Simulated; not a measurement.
# Ta2Al6, r2SCAN: a self-consistent calculation at fixed positions

Program: an electronic-structure code (development build), plane waves with its own PAW datasets. The cell is a slab in vacuum. It was generated, and needn't be a real material.

## Input

Lengths are in Å, energies in eV and positions fractional. Keys for the starting density, mixing and convergence are left out.

```yaml
crystal:
  lattice:
    - [4.965907, 0.0, 0.0]
    - [1.288298, -3.464743, 0.0]
    - [0.0, 0.0, 22.80573956]
  atoms:
    - { symbol: Ta, position: [0.289, 0.389986, 0.48173767] }
    - { symbol: Ta, position: [0.55642, 0.23029, 0.62728681] }
    - { symbol: Al, position: [0.130286, 0.962146, 0.40579374] }
    - { symbol: Al, position: [0.421907, 0.823894, 0.55156881] }
    - { symbol: Al, position: [0.503268, 0.247338, 0.37271319] }
    - { symbol: Al, position: [0.867993, 0.078295, 0.52001794] }
    - { symbol: Al, position: [0.677514, 0.681416, 0.4530678] }
    - { symbol: Al, position: [0.014408, 0.520642, 0.58956965] }
kpoints:
  mp_grid: { grid: [4, 5, 1], shift: [0.0, 0.5, 0.0] }
magnetization:
  spin_polarized: false
scf:
  occupations: { method: fermi_dirac }
  lower_state_search: "off"
hamiltonian:
  pseudopotentials: { kind: paw }
  xc: r2scan
efield:
  axis: 3
  dipole_correction: true
basis:
  ecutwfc: 500
```

## Result

- Free energy: -23126.6158 eV per cell, -2890.8270 eV per atom (its zero depends on the PAW datasets)
- Energy extrapolated to zero smearing: -23126.5130 eV per cell
- Valence electrons: 44
- k-points at the start of the run: 11
- Spin: not polarised

Electrons near each atom are the smooth valence density's integral over a sphere (radii in Å: Ta 1.40, Al 1.40). The spheres may overlap, only waves up to 11 Å⁻¹ are summed, and the values aren't ionic charges.

| Atom | Electrons |
|---|---|
| Ta 1 | 11.62 |
| Ta 2 | 11.05 |
| Al 3 | 2.22 |
| Al 4 | 2.80 |
| Al 5 | 2.03 |
| Al 6 | 2.58 |
| Al 7 | 2.51 |
| Al 8 | 2.35 |

Long-wave Fourier components of the smooth valence density, as its integral over the cell times exp(-iG·r), in electrons:

| h k l | d, Å | Re | Im |
|---|---|---|---|
| 0 0 1 | 22.806 | -37.1 | 5.99 |
| 0 0 2 | 11.403 | 20.8 | -7.59 |
| 0 0 3 | 7.602 | -5.03 | 3.47 |
| 0 0 4 | 5.701 | -2.56 | 3.89 |
| 1 0 0 | 4.655 | -11.1 | -5.56 |
| 0 0 5 | 4.561 | 0.97 | -10.1 |
| 1 0 1 | 4.561 | 4.92 | 1.42 |
| 1 0 -1 | 4.561 | 11.6 | 11.0 |
| 1 0 2 | 4.309 | 3.30 | -1.28 |
| 1 0 -2 | 4.309 | -6.83 | -14.1 |
| 1 0 3 | 3.970 | -8.74 | 4.93 |
| 1 0 -3 | 3.970 | 0.60 | 12.5 |
| 0 0 6 | 3.801 | 5.11 | 11.9 |
| 1 0 4 | 3.606 | 8.75 | -9.63 |

This state isn't known to be the ground state.
